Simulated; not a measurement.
# Ni2Cd4, PBE with spin-orbit coupling: a self-consistent calculation at fixed positions

Program: an electronic-structure code (development build), plane waves with its own PAW datasets. The cell is a known structure type with other elements put in, then strained and with its atoms displaced. It was generated, and needn't be a real material.

## Input

Lengths are in Å, energies in eV and positions fractional. Keys for the starting density, mixing and convergence are left out.

```yaml
crystal:
  lattice:
    - [0.000183, 3.75663, 0.000292]
    - [5.954633, -1.878025, -9.0e-05]
    - [0.97707, -0.000343, -5.028965]
  atoms:
    - { symbol: Ni, position: [0.238798, 0.467089, 0.659836], spin: 2, spin_axis: [0.19072, -7.0e-05, -0.98164] }
    - { symbol: Ni, position: [0.771424, 0.537202, 0.352108], spin: 2, spin_axis: [0.19072, -7.0e-05, -0.98164] }
    - { symbol: Cd, position: [0.412415, 0.834141, 0.288943] }
    - { symbol: Cd, position: [0.579684, 0.160315, 0.686966] }
    - { symbol: Cd, position: [0.151427, 0.31955, 0.187543] }
    - { symbol: Cd, position: [0.829782, 0.68396, 0.817063] }
kpoints:
  mp_grid: { grid: [5, 3, 4], shift: [0.0, 0.0, 0.5] }
magnetization:
  noncollinear: true
  spin_orbit: true
scf:
  occupations: { method: cold, width: 0.1718 }
hamiltonian:
  pseudopotentials: { kind: paw_fr }
  xc: pbe
basis:
  ecutwfc: 420
```

## Result

- Free energy: -44707.6044 eV per cell, -7451.2674 eV per atom (its zero depends on the PAW datasets)
- Energy extrapolated to zero smearing: -44707.6063 eV per cell
- Valence electrons: 116
- k-points at the start of the run: 60
- Spin: spinor wavefunctions, with every site's spin moment under 0.01 μB

Electrons near each atom are the smooth valence density's integral over a sphere (radii in Å: Ni 1.38, Cd 1.40). The spheres may overlap, only waves up to 11 Å⁻¹ are summed, and the values aren't ionic charges.

| Atom | Electrons |
|---|---|
| Ni 1 | 17.85 |
| Ni 2 | 17.89 |
| Cd 3 | 18.81 |
| Cd 4 | 18.81 |
| Cd 5 | 18.84 |
| Cd 6 | 18.84 |

Long-wave Fourier components of the smooth valence density, as its integral over the cell times exp(-iG·r), in electrons:

| h k l | d, Å | Re | Im |
|---|---|---|---|
| 0 1 0 | 5.845 | -28.7 | 0.92 |
| 0 0 1 | 5.029 | -15.6 | -0.32 |
| 0 1 1 | 4.232 | 11.4 | 1.59 |
| 1 0 0 | 3.577 | -6.95 | 0.20 |
| 1 -1 0 | 3.576 | -6.29 | 0.89 |
| 0 1 -1 | 3.497 | 2.04 | 2.00 |
| 1 -1 -1 | 2.998 | 1.07 | -0.54 |
| 1 0 1 | 2.998 | 0.05 | -2.68 |
| 0 2 0 | 2.923 | -5.22 | -0.69 |
| 1 0 -1 | 2.838 | 21.6 | 0.78 |
| 1 -1 1 | 2.837 | 20.8 | 4.30 |
| 0 2 1 | 2.767 | 13.3 | 3.82 |
| 1 1 0 | 2.705 | -33.3 | -0.83 |
| 1 -2 0 | 2.704 | -34.2 | -1.94 |

This state isn't known to be the ground state.
